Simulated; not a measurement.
# Sc2Ru2, a composed functional: a self-consistent calculation at fixed positions

Program: an electronic-structure code (development build), plane waves with its own PAW datasets. The cell is a crystal's, with a point defect. It was generated, and needn't be a real material.

## Input

Lengths are in Å, energies in eV and positions fractional. Keys for the starting density, mixing and convergence are left out.

```yaml
crystal:
  lattice:
    - [3.211865, -0.085246, -3.222088]
    - [-0.022239, 3.223061, 0.063007]
    - [3.198899, 0.040768, 3.209123]
  atoms:
    - { symbol: Sc, position: [0.00179, 0.559661, 0.498539] }
    - { symbol: Ru, position: [0.539146, 0.491565, 0.956273] }
    - { symbol: Sc, position: [0.994003, 0.991382, 0.001805] }
    - { symbol: Ru, position: [0.509483, 0.956261, 0.432325] }
kpoints:
  mp_grid: { grid: [4, 6, 4], shift: [0.5, 0.0, 0.5] }
magnetization:
  spin_polarized: false
scf:
  occupations: { method: fermi_dirac, width: 0.0483 }
  lower_state_search: "off"
hamiltonian:
  pseudopotentials: { kind: paw }
  xc: { exchange: { rpbe: 0.33, rpw86: 0.67 }, correlation: lyp }
basis:
  ecutwfc: 420
```

## Result

- Free energy: -16117.1872 eV per cell, -4029.2968 eV per atom (its zero depends on the PAW datasets)
- Energy extrapolated to zero smearing: -16117.1662 eV per cell
- Valence electrons: 54
- k-points at the start of the run: 48
- Spin: not polarised

Electrons near each atom are the smooth valence density's integral over a sphere (radii in Å: Sc 1.40, Ru 1.40). The spheres may overlap, only waves up to 11 Å⁻¹ are summed, and the values aren't ionic charges.

| Atom | Electrons |
|---|---|
| Sc 1 | 9.96 |
| Ru 2 | 15.17 |
| Sc 3 | 9.98 |
| Ru 4 | 15.17 |

Long-wave Fourier components of the smooth valence density, as its integral over the cell times exp(-iG·r), in electrons:

| h k l | d, Å | Re | Im |
|---|---|---|---|
| 1 0 0 | 4.547 | -8.27 | 4.12 |
| 0 0 1 | 4.531 | 0.66 | -1.96 |
| 0 1 0 | 3.221 | 0.07 | 5.13 |
| 1 0 -1 | 3.214 | 0.19 | 0.82 |
| 1 0 1 | 3.205 | -0.67 | 3.61 |
| 1 -1 0 | 2.676 | 0.46 | -1.85 |
| 0 1 1 | 2.648 | -3.59 | -10.1 |
| 0 1 -1 | 2.603 | -5.67 | 1.37 |
| 1 1 0 | 2.583 | 0.41 | -0.81 |
| 1 -1 -1 | 2.321 | 20.9 | -7.22 |
| 1 -1 1 | 2.288 | 23.6 | 2.08 |
| 2 0 0 | 2.273 | 22.5 | -3.81 |
| 0 0 2 | 2.265 | 20.3 | 8.94 |
| 1 1 1 | 2.256 | 21.7 | 3.31 |

This state isn't known to be the ground state.
